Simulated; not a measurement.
# In4As3K, PBEsol: a self-consistent calculation at fixed positions

Program: an electronic-structure code (development build), plane waves with its own PAW datasets. The cell is a known structure type with other elements put in, then strained and with its atoms displaced. It was generated, and needn't be a real material.

## Input

Lengths are in Å, energies in eV and positions fractional. Keys for the starting density, mixing and convergence are left out.

```yaml
crystal:
  lattice:
    - [2.312599, 4.001857, -0.032515]
    - [-2.350116, 4.023517, -0.074984]
    - [0.126195, -2.841272, 12.621123]
  atoms:
    - { symbol: In, position: [0.090079, 0.070254, 0.262304] }
    - { symbol: In, position: [0.911165, 0.933578, 0.732223] }
    - { symbol: In, position: [0.265326, 0.300194, 0.895337] }
    - { symbol: In, position: [0.687879, 0.697151, 0.093122] }
    - { symbol: As, position: [0.230777, 0.237291, 0.680552] }
    - { symbol: As, position: [0.753539, 0.770515, 0.315026] }
    - { symbol: As, position: [0.014799, 0.99347, 0.008154] }
    - { symbol: K, position: [0.516508, 0.520304, 0.502534] }
kpoints:
  mp_grid: { grid: [5, 5, 2], shift: [0.0, 0.0, 0.5] }
magnetization:
  spin_polarized: false
scf:
  occupations: { method: fermi_dirac }
  lower_state_search: "off"
hamiltonian:
  pseudopotentials: { kind: paw }
  xc: pbesol
basis:
  ecutwfc: 420
```

## Result

- Free energy: -38057.1289 eV per cell, -4757.1411 eV per atom (its zero depends on the PAW datasets)
- Energy extrapolated to zero smearing: -38057.0395 eV per cell
- Valence electrons: 106
- k-points at the start of the run: 25
- Spin: not polarised

Electrons near each atom are the smooth valence density's integral over a sphere (radii in Å: In 1.40, As 1.40, K 1.40). The spheres may overlap, only waves up to 11 Å⁻¹ are summed, and the values aren't ionic charges.

| Atom | Electrons |
|---|---|
| In 1 | 11.42 |
| In 2 | 11.44 |
| In 3 | 11.40 |
| In 4 | 11.40 |
| As 5 | 14.02 |
| As 6 | 13.99 |
| As 7 | 13.87 |
| K 8 | 7.82 |

Long-wave Fourier components of the smooth valence density, as its integral over the cell times exp(-iG·r), in electrons:

| h k l | d, Å | Re | Im |
|---|---|---|---|
| 0 0 1 | 12.580 | 12.0 | -0.08 |
| 0 0 2 | 6.290 | -11.8 | -2.36 |
| 0 0 3 | 4.194 | 28.4 | -0.89 |
| 0 1 0 | 4.011 | 19.1 | 0.94 |
| 1 1 -1 | 4.000 | 19.1 | 0.09 |
| 1 0 0 | 3.994 | 18.5 | -1.09 |
| 0 1 -1 | 3.980 | -13.4 | 1.47 |
| 1 0 -1 | 3.926 | -9.81 | -3.53 |
| 1 1 0 | 3.903 | -10.6 | -5.11 |
| 1 1 -2 | 3.727 | 26.9 | 0.30 |
| 1 0 1 | 3.698 | 32.7 | -0.03 |
| 0 1 1 | 3.681 | 33.1 | -0.98 |
| 0 1 -2 | 3.610 | -13.8 | 3.24 |
| 1 0 -2 | 3.542 | -12.1 | 0.20 |

This state isn't known to be the ground state.
